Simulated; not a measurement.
# HgTiO3, PBEsol +U with spin-orbit coupling: a self-consistent calculation at fixed positions

Program: an electronic-structure code (development build), plane waves with its own PAW datasets. The cell is a known structure type with other elements put in, at an estimated volume. It was generated, and needn't be a real material.

## Input

Lengths are in Å, energies in eV and positions fractional. Keys for the starting density, mixing and convergence are left out.

```yaml
crystal:
  lattice:
    - [3.794747, 0.0, 0.0]
    - [0.0, 3.794747, 0.0]
    - [0.0, 0.0, 3.794747]
  atoms:
    - { symbol: Hg, position: [0.0, 0.0, 0.0] }
    - { symbol: Ti, position: [0.5, 0.5, 0.5] }
    - { symbol: O, position: [0.0, 0.0, 0.5] }
    - { symbol: O, position: [0.5, 0.0, 0.0] }
    - { symbol: O, position: [0.0, 0.5, 0.0] }
kpoints:
  mp_grid: { grid: [5, 5, 5], shift: [0.0, 0.0, 0.0] }
magnetization:
  noncollinear: true
  spin_orbit: true
scf:
  occupations: { method: fermi_dirac, width: 0.0208 }
hamiltonian:
  pseudopotentials: { kind: paw_fr }
  xc: pbesol
  hubbard:
    projectors: all-electron-ortho-atomic
    sites: [{ species: Ti, l: d, u_eff: 7.53 }]
basis:
  ecutwfc: 420
```

## Result

- Free energy: -17851.8775 eV per cell, -3570.3755 eV per atom (its zero depends on the PAW datasets)
- Energy extrapolated to zero smearing: -17851.8769 eV per cell
- Valence electrons: 50
- k-points at the start of the run: 63 (the crystal's symmetry wasn't imposed)
- Spin: spinor wavefunctions, with every site's spin moment under 0.01 μB

Electrons near each atom are the smooth valence density's integral over a sphere (radii in Å: Hg 1.40, Ti 1.40, O 0.95). The spheres may overlap, only waves up to 11 Å⁻¹ are summed, and the values aren't ionic charges.

| Atom | Electrons |
|---|---|
| Hg 1 | 20.33 |
| Ti 2 | 10.31 |
| O 3 | 5.84 |
| O 4 | 5.84 |
| O 5 | 5.84 |

Eigenvalues of the Hubbard occupation matrices (spin and orbital together):

- Ti 2 3d: 0.04 0.04 0.04 0.04 0.04 0.04 0.04 0.04 1.00 1.00

Long-wave Fourier components of the smooth valence density, as its integral over the cell times exp(-iG·r), in electrons:

| h k l | d, Å | Re | Im |
|---|---|---|---|
| 0 0 1 | 3.795 | 11.1 | 0.00 |
| 0 1 0 | 3.795 | 11.1 | 0.00 |
| 1 0 0 | 3.795 | 11.1 | 0.00 |
| 0 1 1 | 2.683 | 13.6 | 0.00 |
| 0 1 -1 | 2.683 | 13.6 | 0.00 |
| 1 0 1 | 2.683 | 13.6 | 0.00 |
| 1 0 -1 | 2.683 | 13.6 | 0.00 |
| 1 1 0 | 2.683 | 13.6 | 0.00 |
| 1 -1 0 | 2.683 | 13.6 | 0.00 |
| 1 1 1 | 2.191 | -6.75 | 0.00 |
| 1 1 -1 | 2.191 | -6.75 | 0.00 |
| 1 -1 1 | 2.191 | -6.75 | 0.00 |
| 1 -1 -1 | 2.191 | -6.77 | 0.00 |
| 0 0 2 | 1.897 | 20.3 | 0.00 |

A later search on this cell and these settings reached a state 238 meV per atom lower, so the state above isn't the ground state.
